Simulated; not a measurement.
# PHg2, r2SCAN: a self-consistent calculation at fixed positions

Program: an electronic-structure code (development build), plane waves with its own PAW datasets. The cell is a crystal's, with a point defect. It was generated, and needn't be a real material.

## Input

Lengths are in Å, energies in eV and positions fractional. Keys for the starting density, mixing and convergence are left out.

```yaml
crystal:
  lattice:
    - [4.820856, 0.029575, -0.005578]
    - [-2.384816, 4.431746, 0.003545]
    - [-0.003611, 0.000565, 2.952918]
  atoms:
    - { symbol: P, position: [0.984087, 0.990893, 0.994348] }
    - { symbol: Hg, position: [0.317449, 0.652362, 0.488517] }
    - { symbol: Hg, position: [0.695964, 0.341798, 0.48268] }
kpoints:
  mp_grid: { grid: [4, 4, 6], shift: [0.0, 0.0, 0.5] }
magnetization:
  spin_polarized: false
scf:
  occupations: { method: fermi_dirac }
  lower_state_search: "off"
hamiltonian:
  pseudopotentials: { kind: paw }
  xc: r2scan
basis:
  ecutwfc: 500
```

## Result

- Free energy: -28412.6240 eV per cell, -9470.8747 eV per atom (its zero depends on the PAW datasets)
- Energy extrapolated to zero smearing: -28412.5845 eV per cell
- Valence electrons: 45
- k-points at the start of the run: 48
- Spin: not polarised

Electrons near each atom are the smooth valence density's integral over a sphere (radii in Å: P 1.39, Hg 1.40). The spheres may overlap, only waves up to 11 Å⁻¹ are summed, and the values aren't ionic charges.

| Atom | Electrons |
|---|---|
| P 1 | 4.02 |
| Hg 2 | 18.61 |
| Hg 3 | 18.61 |

Long-wave Fourier components of the smooth valence density, as its integral over the cell times exp(-iG·r), in electrons:

| h k l | d, Å | Re | Im |
|---|---|---|---|
| 0 1 0 | 4.446 | -14.7 | -0.15 |
| 1 0 0 | 4.259 | -8.61 | 0.79 |
| 1 -1 0 | 4.217 | -14.4 | 1.18 |
| 0 0 1 | 2.953 | -22.9 | -2.17 |
| 1 1 0 | 2.538 | 21.9 | -0.33 |
| 1 -2 0 | 2.512 | 22.0 | -1.68 |
| 0 1 1 | 2.460 | 12.1 | 1.31 |
| 0 1 -1 | 2.459 | 12.8 | -0.83 |
| 1 0 -1 | 2.429 | 7.99 | -0.89 |
| 1 0 1 | 2.425 | 8.71 | 0.50 |
| 1 -1 -1 | 2.421 | 12.4 | -1.74 |
| 1 -1 1 | 2.416 | 11.8 | 0.40 |
| 2 -1 0 | 2.410 | 20.4 | -1.89 |
| 0 2 0 | 2.223 | -6.13 | -0.18 |

This state isn't known to be the ground state.
